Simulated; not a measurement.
# Y4F4S4As, r2SCAN: a self-consistent calculation at fixed positions

Program: an electronic-structure code (development build), plane waves with its own PAW datasets. The cell is a crystal's, with a point defect. It was generated, and needn't be a real material.

## Input

Lengths are in Å, energies in eV and positions fractional. Keys for the starting density, mixing and convergence are left out.

```yaml
crystal:
  lattice:
    - [4.244363, -0.133312, -0.005632]
    - [-2.237633, 3.646523, -0.001552]
    - [-0.023147, -0.020731, 16.989402]
  atoms:
    - { symbol: "Y", position: [0.99316, 0.996571, 0.009244] }
    - { symbol: "Y", position: [0.990779, 0.022522, 0.50855] }
    - { symbol: F, position: [0.087125, 0.098598, 0.252244] }
    - { symbol: F, position: [0.986571, 0.001855, 0.74301] }
    - { symbol: "Y", position: [0.372537, 0.733222, 0.243464] }
    - { symbol: "Y", position: [0.638956, 0.331808, 0.748693] }
    - { symbol: F, position: [0.305608, 0.698732, 0.764427] }
    - { symbol: F, position: [0.627022, 0.307387, 0.251426] }
    - { symbol: S, position: [0.356234, 0.675512, 0.071899] }
    - { symbol: S, position: [0.672322, 0.307051, 0.576675] }
    - { symbol: S, position: [0.308416, 0.615846, 0.425849] }
    - { symbol: S, position: [0.745096, 0.427321, 0.923035] }
    - { symbol: As, position: [0.656787, 0.28235, 0.104505] }
kpoints:
  mp_grid: { grid: [5, 5, 1], shift: [0.0, 0.0, 0.0] }
magnetization:
  spin_polarized: false
scf:
  occupations: { method: cold, width: 0.0194 }
  lower_state_search: "off"
hamiltonian:
  pseudopotentials: { kind: paw }
  xc: r2scan
basis:
  ecutwfc: 500
```

## Result

- Free energy: -27186.4085 eV per cell, -2091.2622 eV per atom (its zero depends on the PAW datasets)
- Energy extrapolated to zero smearing: -27186.4084 eV per cell
- Valence electrons: 111
- k-points at the start of the run: 13
- Spin: not polarised

Electrons near each atom are the smooth valence density's integral over a sphere (radii in Å: Y 1.40, F 0.96, S 1.32, As 1.40). The spheres may overlap, only waves up to 11 Å⁻¹ are summed, and the values aren't ionic charges.

| Atom | Electrons |
|---|---|
| Y 1 | 9.07 |
| Y 2 | 8.84 |
| F 3 | 6.77 |
| F 4 | 6.75 |
| Y 5 | 8.70 |
| Y 6 | 8.57 |
| F 7 | 6.75 |
| F 8 | 6.81 |
| S 9 | 5.71 |
| S 10 | 5.48 |
| S 11 | 5.39 |
| S 12 | 5.39 |
| As 13 | 14.33 |

Long-wave Fourier components of the smooth valence density, as its integral over the cell times exp(-iG·r), in electrons:

| h k l | d, Å | Re | Im |
|---|---|---|---|
| 0 0 1 | 16.989 | 12.2 | -8.82 |
| 0 0 2 | 8.495 | -10.5 | -15.5 |
| 0 0 3 | 5.663 | -6.21 | -11.8 |
| 0 0 4 | 4.247 | 36.8 | -9.35 |
| 1 -1 0 | 3.752 | -3.61 | -7.82 |
| 1 -1 -1 | 3.664 | -8.48 | -11.4 |
| 1 -1 1 | 3.663 | -4.29 | -3.66 |
| 0 1 0 | 3.575 | 4.85 | -13.9 |
| 1 0 0 | 3.548 | -2.19 | 6.89 |
| 0 1 -1 | 3.500 | 2.72 | -4.59 |
| 0 1 1 | 3.496 | -8.36 | -4.39 |
| 1 0 -1 | 3.475 | -2.27 | -0.33 |
| 1 0 1 | 3.470 | -7.31 | 14.8 |
| 1 -1 -2 | 3.433 | 14.8 | -4.51 |

This state isn't known to be the ground state.
